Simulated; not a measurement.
# VB15N16, PBE +U: a self-consistent calculation at fixed positions

Program: an electronic-structure code (development build), plane waves with its own PAW datasets. The cell is a crystal's, with a point defect. It was generated, and needn't be a real material.

## Input

Lengths are in Å, energies in eV and positions fractional. Keys for the starting density, mixing and convergence are left out.

```yaml
crystal:
  lattice:
    - [-3.66491885, 3.66491885, 3.66491885]
    - [3.66491885, -3.66491885, 3.66491885]
    - [3.66491885, 3.66491885, -3.66491885]
  atoms:
    - { symbol: V, position: [0.0, 0.0, 0.0], spin: 3.0 }
    - { symbol: B, position: [0.0, 0.25, 0.75] }
    - { symbol: B, position: [0.0, 0.5, 0.5] }
    - { symbol: B, position: [0.0, 0.75, 0.25] }
    - { symbol: B, position: [0.25, 0.0, 0.75] }
    - { symbol: B, position: [0.25, 0.25, 0.5] }
    - { symbol: B, position: [0.25, 0.5, 0.25] }
    - { symbol: B, position: [0.25, 0.75, 0.0] }
    - { symbol: B, position: [0.5, 0.0, 0.5] }
    - { symbol: B, position: [0.5, 0.25, 0.25] }
    - { symbol: B, position: [0.5, 0.5, 0.0] }
    - { symbol: B, position: [0.5, 0.75, 0.75] }
    - { symbol: B, position: [0.75, 0.0, 0.25] }
    - { symbol: B, position: [0.75, 0.25, 0.0] }
    - { symbol: B, position: [0.75, 0.5, 0.75] }
    - { symbol: B, position: [0.75, 0.75, 0.5] }
    - { symbol: "N", position: [0.25, 0.25, 0.25] }
    - { symbol: "N", position: [0.25, 0.5, 0.0] }
    - { symbol: "N", position: [0.25, 0.75, 0.75] }
    - { symbol: "N", position: [0.25, 0.0, 0.5] }
    - { symbol: "N", position: [0.5, 0.25, 0.0] }
    - { symbol: "N", position: [0.5, 0.5, 0.75] }
    - { symbol: "N", position: [0.5, 0.75, 0.5] }
    - { symbol: "N", position: [0.5, 0.0, 0.25] }
    - { symbol: "N", position: [0.75, 0.25, 0.75] }
    - { symbol: "N", position: [0.75, 0.5, 0.5] }
    - { symbol: "N", position: [0.75, 0.75, 0.25] }
    - { symbol: "N", position: [0.75, 0.0, 0.0] }
    - { symbol: "N", position: [0.0, 0.25, 0.5] }
    - { symbol: "N", position: [0.0, 0.5, 0.25] }
    - { symbol: "N", position: [0.0, 0.75, 0.0] }
    - { symbol: "N", position: [0.0, 0.0, 0.75] }
kpoints:
  mp_grid: { grid: [4, 4, 4], shift: [0.0, 0.0, 0.0] }
magnetization:
  spin_polarized: true
scf:
  occupations: { method: fermi_dirac, width: 0.0199 }
hamiltonian:
  pseudopotentials: { kind: paw }
  xc: pbe
  hubbard:
    projectors: all-electron-ortho-atomic
    sites: [{ species: V, l: d, u_eff: 5.22 }]
basis:
  ecutwfc: 420
total_charge: -1
```

## Result

- Free energy: -11399.9563 eV per cell, -356.2486 eV per atom (its zero depends on the PAW datasets)
- Energy extrapolated to zero smearing: -11399.9534 eV per cell
- Valence electrons: 139
- k-points at the start of the run: 8
- Spin: collinear
- Total spin moment of the cell: about 2.4 μB

Electrons near each atom are the smooth valence density's integral over a sphere (radii in Å: V 1.40, B 1.15, N 1.02). The spheres may overlap, only waves up to 11 Å⁻¹ are summed, and the values aren't ionic charges. The spin moments are the program's own, from other spheres that don't overlap.

| Atom | Electrons | Spin moment, μB |
|---|---|---|
| V 1 | 17.06 | 1.06 |
| B 2 | 4.14 | 0.02 |
| B 3 | 4.13 | 0.01 |
| B 4 | 4.14 | 0.02 |
| B 5 | 4.14 | 0.02 |
| B 6 | 4.14 | 0.02 |
| B 7 | 4.14 | 0.02 |
| B 8 | 4.14 | 0.02 |
| B 9 | 4.13 | 0.01 |
| B 10 | 4.14 | 0.02 |
| B 11 | 4.13 | 0.01 |
| B 12 | 4.14 | 0.02 |
| B 13 | 4.14 | 0.02 |
| B 14 | 4.14 | 0.02 |
| B 15 | 4.14 | 0.02 |
| B 16 | 4.14 | 0.02 |
| N 17 | 5.76 | -0.01 |
| N 18 | 5.44 | 0.00 |
| N 19 | 5.44 | 0.00 |
| N 20 | 5.44 | 0.00 |
| N 21 | 5.44 | 0.00 |
| N 22 | 5.44 | 0.00 |
| N 23 | 5.44 | 0.00 |
| N 24 | 5.44 | 0.00 |
| N 25 | 5.44 | 0.00 |
| N 26 | 5.44 | 0.00 |
| N 27 | 5.44 | 0.00 |
| N 28 | 5.76 | -0.01 |
| N 29 | 5.44 | 0.00 |
| N 30 | 5.44 | 0.00 |
| N 31 | 5.76 | -0.01 |
| N 32 | 5.76 | -0.01 |

Eigenvalues of the Hubbard occupation matrices (spin up; spin down):

- V 1 3d: 0.36 0.36 0.36 0.92 0.92; 0.09 0.09 0.31 0.31 0.31

Long-wave Fourier components of the smooth valence density, as its integral over the cell times exp(-iG·r), in electrons:

| h k l | d, Å | Re | Im |
|---|---|---|---|
| 0 0 1 | 5.183 | 8.88 | 0.00 |
| 0 1 0 | 5.183 | 8.88 | 0.00 |
| 0 1 -1 | 5.183 | 8.88 | 0.00 |
| 1 0 0 | 5.183 | 8.88 | 0.00 |
| 1 0 -1 | 5.183 | 8.88 | 0.00 |
| 1 -1 0 | 5.183 | 8.88 | 0.00 |
| 1 1 -1 | 3.665 | 7.92 | 0.00 |
| 1 -1 1 | 3.665 | 7.92 | 0.00 |
| 1 -1 -1 | 3.665 | 7.92 | 0.00 |
| 0 1 -2 | 2.992 | 7.25 | 0.11 |
| 0 2 -1 | 2.992 | 7.25 | -0.11 |
| 1 0 1 | 2.992 | 7.25 | 0.11 |
| 1 1 0 | 2.992 | 7.25 | 0.11 |
| 0 1 1 | 2.992 | 7.25 | 0.11 |

This state isn't known to be the ground state.
